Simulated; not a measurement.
# Br8RhHg2Pt2, PBE: a self-consistent calculation at fixed positions

Program: an electronic-structure code (development build), plane waves with its own PAW datasets. The cell is a known structure type with other elements put in, then strained and with its atoms displaced. It was generated, and needn't be a real material.

## Input

Lengths are in Å, energies in eV and positions fractional. Keys for the starting density, mixing and convergence are left out.

```yaml
crystal:
  lattice:
    - [5.72827, 3.598559, -0.045358]
    - [5.69586, -3.544434, -0.144958]
    - [3.451131, -0.119903, -9.471861]
  atoms:
    - { symbol: Br, position: [0.910422, 0.90859, 0.695517] }
    - { symbol: Br, position: [0.094346, 0.087323, 0.303127] }
    - { symbol: Rh, position: [0.989378, 0.004635, 0.00625] }
    - { symbol: Br, position: [0.34111, 0.33031, 0.502491] }
    - { symbol: Br, position: [0.642349, 0.681253, 0.499082] }
    - { symbol: Br, position: [0.892714, 0.38426, 0.872891] }
    - { symbol: Br, position: [0.621692, 0.096826, 0.133309] }
    - { symbol: Br, position: [0.099224, 0.607969, 0.140192] }
    - { symbol: Br, position: [0.36699, 0.902316, 0.888848] }
    - { symbol: Hg, position: [0.146255, 0.145825, 0.597296] }
    - { symbol: Hg, position: [0.837416, 0.901192, 0.40027] }
    - { symbol: Pt, position: [0.380353, 0.414352, 0.819138] }
    - { symbol: Pt, position: [0.583056, 0.602885, 0.153184] }
kpoints:
  mp_grid: { grid: [3, 3, 2], shift: [0.5, 0.5, 0.0] }
magnetization:
  spin_polarized: false
scf:
  occupations: { method: fermi_dirac }
  lower_state_search: "off"
hamiltonian:
  pseudopotentials: { kind: paw }
  xc: pbe
basis:
  ecutwfc: 420
```

## Result

- Free energy: -81334.7505 eV per cell, -6256.5193 eV per atom (its zero depends on the PAW datasets)
- Energy extrapolated to zero smearing: -81334.4723 eV per cell
- Valence electrons: 149
- k-points at the start of the run: 10
- Spin: not polarised

Electrons near each atom are the smooth valence density's integral over a sphere (radii in Å: Br 1.40, Rh 1.40, Hg 1.40, Pt 1.40). The spheres may overlap, only waves up to 11 Å⁻¹ are summed, and the values aren't ionic charges.

| Atom | Electrons |
|---|---|
| Br 1 | 6.04 |
| Br 2 | 6.12 |
| Rh 3 | 16.32 |
| Br 4 | 6.71 |
| Br 5 | 6.29 |
| Br 6 | 6.05 |
| Br 7 | 6.08 |
| Br 8 | 6.01 |
| Br 9 | 6.04 |
| Hg 10 | 18.96 |
| Hg 11 | 18.80 |
| Pt 12 | 16.43 |
| Pt 13 | 16.43 |

Long-wave Fourier components of the smooth valence density, as its integral over the cell times exp(-iG·r), in electrons:

| h k l | d, Å | Re | Im |
|---|---|---|---|
| 0 0 1 | 9.410 | 2.93 | -0.36 |
| 1 0 0 | 5.986 | 13.6 | -1.40 |
| 0 1 0 | 5.883 | 18.7 | -2.53 |
| 1 1 1 | 5.575 | 25.4 | -5.17 |
| 0 1 1 | 5.573 | 8.84 | -0.60 |
| 1 0 1 | 5.512 | 17.3 | 1.47 |
| 1 1 0 | 5.334 | 14.5 | 1.49 |
| 0 0 2 | 4.705 | 11.5 | -3.58 |
| 1 0 -1 | 4.689 | -35.2 | -0.70 |
| 0 1 -1 | 4.556 | -36.6 | 8.50 |
| 1 1 2 | 4.395 | -28.0 | -5.71 |
| 0 1 2 | 4.149 | 19.2 | 3.68 |
| 1 0 2 | 4.065 | 10.9 | 5.26 |
| 1 1 -1 | 4.058 | 22.4 | 0.34 |

This state isn't known to be the ground state.
